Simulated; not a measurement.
# O8Y2Nb2, PBE: a self-consistent calculation at fixed positions

Program: an electronic-structure code (development build), plane waves with its own PAW datasets. The cell is disordered. It was generated, and needn't be a real material.

## Input

Lengths are in Å, energies in eV and positions fractional. Keys for the starting density, mixing and convergence are left out.

```yaml
crystal:
  lattice:
    - [5.806806, 0.962727, -0.392996]
    - [0.26813, 5.126005, -0.393631]
    - [0.329956, -0.493329, 5.249164]
  atoms:
    - { symbol: O, position: [0.673681, 0.012614, 0.681277] }
    - { symbol: O, position: [0.726167, 0.256722, 0.470051] }
    - { symbol: O, position: [0.711905, 0.515157, 0.31184] }
    - { symbol: O, position: [0.497348, 0.838492, 0.968459] }
    - { symbol: "Y", position: [0.37599, 0.434651, 0.729344] }
    - { symbol: "Y", position: [0.085919, 0.036527, 0.885543] }
    - { symbol: Nb, position: [0.836149, 0.584046, 0.763199] }
    - { symbol: Nb, position: [0.930564, 0.839373, 0.344596] }
    - { symbol: O, position: [0.23966, 0.348638, 0.29769] }
    - { symbol: O, position: [0.371845, 0.020055, 0.247006] }
    - { symbol: O, position: [0.675467, 0.060727, 0.00754] }
    - { symbol: O, position: [0.098761, 0.488666, 0.070735] }
kpoints:
  mp_grid: { grid: [3, 4, 4], shift: [0.5, 0.5, 0.5] }
magnetization:
  spin_polarized: false
scf:
  occupations: { method: fermi_dirac }
  lower_state_search: "off"
hamiltonian:
  pseudopotentials: { kind: paw }
  xc: pbe
basis:
  ecutwfc: 420
```

## Result

- Free energy: -21324.1013 eV per cell, -1777.0084 eV per atom (its zero depends on the PAW datasets)
- Energy extrapolated to zero smearing: -21323.9563 eV per cell
- Valence electrons: 96
- k-points at the start of the run: 24
- Spin: not polarised

Electrons near each atom are the smooth valence density's integral over a sphere (radii in Å: O 0.95, Y 1.40, Nb 1.40). The spheres may overlap, only waves up to 11 Å⁻¹ are summed, and the values aren't ionic charges.

| Atom | Electrons |
|---|---|
| O 1 | 5.58 |
| O 2 | 5.55 |
| O 3 | 5.47 |
| O 4 | 5.57 |
| Y 5 | 8.93 |
| Y 6 | 9.07 |
| Nb 7 | 11.32 |
| Nb 8 | 11.23 |
| O 9 | 5.53 |
| O 10 | 5.43 |
| O 11 | 5.50 |
| O 12 | 5.68 |

Long-wave Fourier components of the smooth valence density, as the integral over the cell of the density times exp(-iG·r), in electrons:

| h k l | d, Å | Re | Im |
|---|---|---|---|
| 1 0 0 | 5.755 | 4.65 | 10.9 |
| 0 0 1 | 5.209 | 4.62 | 1.97 |
| 0 1 0 | 4.954 | 1.51 | 0.42 |
| 1 1 0 | 4.241 | -10.8 | 9.35 |
| 0 1 -1 | 3.929 | 6.63 | 7.00 |
| 1 0 1 | 3.895 | -5.61 | -11.7 |
| 1 0 -1 | 3.830 | 4.76 | -5.64 |
| 1 1 -1 | 3.519 | -7.83 | -10.2 |
| 1 -1 0 | 3.405 | 3.19 | -3.64 |
| 0 1 1 | 3.326 | 4.78 | 0.93 |
| 1 1 1 | 3.099 | -6.76 | -3.24 |
| 1 -1 1 | 3.026 | -9.82 | 10.2 |
| 2 0 0 | 2.878 | -7.58 | 0.69 |
| 2 1 0 | 2.765 | 0.14 | 6.19 |

This state isn't known to be the ground state.
